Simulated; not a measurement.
# RuV, a composed functional +U: a self-consistent calculation at fixed positions

Program: an electronic-structure code (development build), plane waves with its own PAW datasets. The cell is a slab in vacuum. It was generated, and needn't be a real material.

## Input

Lengths are in Å, energies in eV and positions fractional. Keys for the starting density, mixing and convergence are left out.

```yaml
crystal:
  lattice:
    - [3.035917, 0.0, 0.0]
    - [0.128235, 2.984273, 0.0]
    - [0.0, 0.0, 18.37113917]
  atoms:
    - { symbol: Ru, position: [0.008497, 0.973569, 0.53731775] }
    - { symbol: V, position: [0.57413, 0.508885, 0.46268225] }
kpoints:
  mp_grid: { grid: [6, 6, 1], shift: [0.5, 0.0, 0.0] }
magnetization:
  spin_polarized: false
scf:
  occupations: { method: gaussian, width: 0.0704 }
  lower_state_search: "off"
hamiltonian:
  pseudopotentials: { kind: paw }
  xc:
    exchange: { pbe: { weight: 1.0, kappa: 0.727, mu: 0.2038 } }
    correlation: { pbe: { weight: 1.0, beta: 0.0817 } }
  hubbard: { projectors: atomic, sites: [{ species: Ru, l: d, u_eff: 3.21 }] }
efield:
  axis: 3
  dipole_correction: true
basis:
  ecutwfc: 420
```

## Result

- Free energy: -8760.8381 eV per cell, -4380.4190 eV per atom (its zero depends on the PAW datasets)
- Energy extrapolated to zero smearing: -8760.8316 eV per cell
- Valence electrons: 29
- k-points at the start of the run: 18
- Spin: not polarised

Electrons near each atom are the smooth valence density's integral over a sphere (radii in Å: Ru 1.40, V 1.40). The spheres may overlap, only waves up to 11 Å⁻¹ are summed, and the values aren't ionic charges.

| Atom | Electrons |
|---|---|
| Ru 1 | 15.13 |
| V 2 | 12.16 |

Eigenvalues of the Hubbard occupation matrices (for one spin):

- Ru 1 4d: 0.74 0.76 0.84 0.85 0.86

Long-wave Fourier components of the smooth valence density, as its integral over the cell times exp(-iG·r), in electrons:

| h k l | d, Å | Re | Im |
|---|---|---|---|
| 0 0 1 | 18.371 | -27.8 | 0.69 |
| 0 0 2 | 9.186 | 24.4 | -1.30 |
| 0 0 3 | 6.124 | -19.5 | 1.73 |
| 0 0 4 | 4.593 | 14.0 | -1.89 |
| 0 0 5 | 3.674 | -8.39 | 1.77 |
| 0 0 6 | 3.062 | 3.33 | -1.42 |
| 1 0 0 | 3.033 | 2.30 | 3.25 |
| 1 0 1 | 2.993 | -1.25 | 0.68 |
| 1 0 -1 | 2.993 | -3.15 | -6.95 |
| 0 1 0 | 2.984 | 1.28 | 2.06 |
| 0 1 1 | 2.946 | -1.46 | 1.95 |
| 0 1 -1 | 2.946 | -0.95 | -5.92 |
| 1 0 2 | 2.880 | 0.10 | -4.41 |
| 1 0 -2 | 2.880 | 3.70 | 10.0 |

This state isn't known to be the ground state.
